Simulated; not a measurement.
# Pb5Br6Se2, PBEsol: a self-consistent calculation at fixed positions

Program: an electronic-structure code (development build), plane waves with its own PAW datasets. The cell is a known structure type with other elements put in, then strained and with its atoms displaced. It was generated, and needn't be a real material.

## Input

Lengths are in Å, energies in eV and positions fractional. Keys for the starting density, mixing and convergence are left out.

```yaml
crystal:
  lattice:
    - [-0.001191, 4.236133, -0.001986]
    - [6.844341, -2.11999, -0.002865]
    - [1.950723, 0.005903, -13.712811]
  atoms:
    - { symbol: Pb, position: [0.010058, 0.001624, 0.00113] }
    - { symbol: Br, position: [0.362731, 0.712265, 0.937385] }
    - { symbol: Br, position: [0.641022, 0.268556, 0.067626] }
    - { symbol: Br, position: [0.119532, 0.241089, 0.79403] }
    - { symbol: Br, position: [0.890436, 0.764101, 0.200866] }
    - { symbol: Pb, position: [0.110859, 0.248375, 0.534899] }
    - { symbol: Pb, position: [0.883474, 0.738705, 0.46652] }
    - { symbol: Pb, position: [0.230393, 0.440021, 0.236526] }
    - { symbol: Pb, position: [0.780925, 0.570461, 0.762598] }
    - { symbol: Se, position: [0.287629, 0.563702, 0.406639] }
    - { symbol: Se, position: [0.727161, 0.439679, 0.59432] }
    - { symbol: Br, position: [0.419586, 0.857926, 0.64414] }
    - { symbol: Br, position: [0.570286, 0.147406, 0.35645] }
kpoints:
  mp_grid: { grid: [5, 3, 2], shift: [0.0, 0.5, 0.0] }
magnetization:
  spin_polarized: false
scf:
  occupations: { method: gaussian, width: 0.1808 }
  lower_state_search: "off"
hamiltonian:
  pseudopotentials: { kind: paw }
  xc: pbesol
basis:
  ecutwfc: 420
```

## Result

- Free energy: -86049.8989 eV per cell, -6619.2230 eV per atom (its zero depends on the PAW datasets)
- Energy extrapolated to zero smearing: -86049.8989 eV per cell
- Valence electrons: 144
- k-points at the start of the run: 16
- Spin: not polarised

Electrons near each atom are the smooth valence density's integral over a sphere (radii in Å: Pb 1.40, Br 1.40, Se 1.40). The spheres may overlap, only waves up to 11 Å⁻¹ are summed, and the values aren't ionic charges.

| Atom | Electrons |
|---|---|
| Pb 1 | 11.79 |
| Br 2 | 6.01 |
| Br 3 | 6.02 |
| Br 4 | 6.03 |
| Br 5 | 6.04 |
| Pb 6 | 12.06 |
| Pb 7 | 12.14 |
| Pb 8 | 11.87 |
| Pb 9 | 11.87 |
| Se 10 | 15.32 |
| Se 11 | 15.32 |
| Br 12 | 6.01 |
| Br 13 | 6.01 |

Long-wave Fourier components of the smooth valence density, as its integral over the cell times exp(-iG·r), in electrons:

| h k l | d, Å | Re | Im |
|---|---|---|---|
| 0 0 1 | 13.712 | -28.8 | -0.01 |
| 0 0 2 | 6.856 | 16.9 | -1.10 |
| 0 1 0 | 6.775 | -31.8 | 0.61 |
| 0 1 1 | 6.447 | 28.1 | -0.13 |
| 0 1 -1 | 5.759 | 25.1 | -0.10 |
| 0 1 2 | 5.201 | 2.64 | -1.01 |
| 0 0 3 | 4.571 | -1.32 | -0.65 |
| 0 1 -2 | 4.511 | 28.7 | 0.62 |
| 0 1 3 | 4.065 | 25.2 | -0.71 |
| 1 -1 0 | 4.044 | 13.9 | -0.68 |
| 1 0 0 | 4.042 | 15.2 | -0.61 |
| 1 0 1 | 3.924 | -17.5 | 0.46 |
| 1 -1 -1 | 3.923 | -14.0 | 0.44 |
| 1 -1 1 | 3.836 | 21.1 | -0.10 |

This state isn't known to be the ground state.
